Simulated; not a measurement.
# Sr2SiMgO6, r2SCAN: a self-consistent calculation at fixed positions

Program: an electronic-structure code (development build), plane waves with its own PAW datasets. The cell is a known structure type with other elements put in, then strained and with its atoms displaced. It was generated, and needn't be a real material.

## Input

Lengths are in Å, energies in eV and positions fractional. Keys for the starting density, mixing and convergence are left out.

```yaml
crystal:
  lattice:
    - [2.689346, 1.58402, 4.275678]
    - [-2.760154, 1.640612, 4.299334]
    - [0.013606, -3.155796, 4.262852]
  atoms:
    - { symbol: Sr, position: [0.74451, 0.742421, 0.745939] }
    - { symbol: Si, position: [0.503633, 0.495702, 0.503907] }
    - { symbol: Mg, position: [0.003249, 0.995686, 0.006278] }
    - { symbol: O, position: [0.69583, 0.258861, 0.783082] }
    - { symbol: O, position: [0.782303, 0.691417, 0.246256] }
    - { symbol: O, position: [0.254487, 0.792358, 0.686934] }
    - { symbol: O, position: [0.221381, 0.319883, 0.725654] }
    - { symbol: O, position: [0.723601, 0.208373, 0.32501] }
    - { symbol: O, position: [0.321423, 0.720015, 0.218001] }
    - { symbol: Sr, position: [0.249671, 0.253069, 0.251855] }
kpoints:
  mp_grid: { grid: [4, 4, 4], shift: [0.0, 0.5, 0.0] }
magnetization:
  spin_polarized: false
scf:
  occupations: { method: fermi_dirac }
  lower_state_search: "off"
hamiltonian:
  pseudopotentials: { kind: paw }
  xc: r2scan
basis:
  ecutwfc: 500
```

## Result

- Free energy: -13097.8776 eV per cell, -1309.7878 eV per atom (its zero depends on the PAW datasets)
- Energy extrapolated to zero smearing: -13097.7497 eV per cell
- Valence electrons: 70
- k-points at the start of the run: 32
- Spin: not polarised

Electrons near each atom are the smooth valence density's integral over a sphere (radii in Å: Sr 1.40, Si 1.40, Mg 1.40, O 0.95). The spheres may overlap, only waves up to 11 Å⁻¹ are summed, and the values aren't ionic charges.

| Atom | Electrons |
|---|---|
| Sr 1 | 8.16 |
| Si 2 | 5.95 |
| Mg 3 | 9.90 |
| O 4 | 5.74 |
| O 5 | 5.73 |
| O 6 | 5.73 |
| O 7 | 5.75 |
| O 8 | 5.76 |
| O 9 | 5.74 |
| Sr 10 | 8.14 |

Long-wave Fourier components of the smooth valence density, as its integral over the cell times exp(-iG·r), in electrons:

| h k l | d, Å | Re | Im |
|---|---|---|---|
| 0 1 0 | 4.493 | 3.05 | 0.22 |
| 0 0 1 | 4.454 | 2.95 | -0.16 |
| 1 0 0 | 4.401 | 2.91 | 0.01 |
| 1 1 1 | 4.279 | 4.08 | -0.27 |
| 1 1 0 | 3.846 | 6.87 | 0.91 |
| 1 0 1 | 3.807 | 6.94 | 0.80 |
| 0 1 1 | 3.791 | 6.67 | 1.18 |
| 0 1 -1 | 2.770 | 6.41 | 1.15 |
| 1 -1 0 | 2.724 | 7.06 | 0.13 |
| 1 0 -1 | 2.721 | 7.04 | -0.07 |
| 1 2 1 | 2.679 | 8.37 | 0.79 |
| 1 1 2 | 2.650 | 7.90 | 0.96 |
| 2 1 1 | 2.646 | 7.71 | 0.99 |
| 1 1 -1 | 2.348 | 5.95 | -0.48 |

This state isn't known to be the ground state.
